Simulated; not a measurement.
# Tl2CaHg2, PBE: a self-consistent calculation at fixed positions

Program: an electronic-structure code (development build), plane waves with its own PAW datasets. The cell is a known structure type with other elements put in, at an estimated volume. It was generated, and needn't be a real material.

## Input

Lengths are in Å, energies in eV and positions fractional. Keys for the starting density, mixing and convergence are left out.

```yaml
crystal:
  lattice:
    - [0.0, 4.805616, 0.0]
    - [4.805616, 0.0, 0.0]
    - [2.402808, 2.402808, -5.947545]
  atoms:
    - { symbol: Tl, position: [0.384, 0.384, 0.232] }
    - { symbol: Tl, position: [0.616, 0.616, 0.768] }
    - { symbol: Ca, position: [0.0, 0.0, 0.0] }
    - { symbol: Hg, position: [0.75, 0.25, 0.5] }
    - { symbol: Hg, position: [0.25, 0.75, 0.5] }
kpoints:
  mp_grid: { grid: [4, 4, 3], shift: [0.0, 0.0, 0.5] }
magnetization:
  spin_polarized: false
scf:
  occupations: { method: fermi_dirac, width: 0.1043 }
  lower_state_search: "off"
hamiltonian:
  pseudopotentials: { kind: paw }
  xc: pbe
basis:
  ecutwfc: 420
```

## Result

- Free energy: -52332.2150 eV per cell, -10466.4430 eV per atom (its zero depends on the PAW datasets)
- Energy extrapolated to zero smearing: -52332.1746 eV per cell
- Valence electrons: 76
- k-points at the start of the run: 17
- Spin: not polarised

Electrons near each atom are the smooth valence density's integral over a sphere (radii in Å: Tl 1.40, Ca 1.40, Hg 1.40). The spheres may overlap, only waves up to 11 Å⁻¹ are summed, and the values aren't ionic charges.

| Atom | Electrons |
|---|---|
| Tl 1 | 11.42 |
| Tl 2 | 11.42 |
| Ca 3 | 8.28 |
| Hg 4 | 18.63 |
| Hg 5 | 18.63 |

Long-wave Fourier components of the smooth valence density, as its integral over the cell times exp(-iG·r), in electrons:

| h k l | d, Å | Re | Im |
|---|---|---|---|
| 0 0 1 | 5.947 | -24.5 | 0.00 |
| 0 1 0 | 4.456 | -7.06 | 0.00 |
| 0 1 1 | 4.456 | -7.06 | 0.00 |
| 1 0 0 | 4.456 | -7.06 | 0.00 |
| 1 0 1 | 4.456 | -7.06 | 0.00 |
| 1 1 1 | 3.398 | -5.86 | 0.00 |
| 1 -1 0 | 3.398 | -5.86 | 0.00 |
| 0 1 2 | 3.058 | 13.7 | 0.00 |
| 0 1 -1 | 3.058 | 13.7 | 0.00 |
| 1 0 2 | 3.058 | 13.7 | 0.00 |
| 1 0 -1 | 3.058 | 13.7 | 0.00 |
| 0 0 2 | 2.974 | 16.9 | 0.00 |
| 1 1 0 | 2.950 | 31.6 | 0.00 |
| 1 1 2 | 2.950 | 31.6 | 0.00 |

This state isn't known to be the ground state.
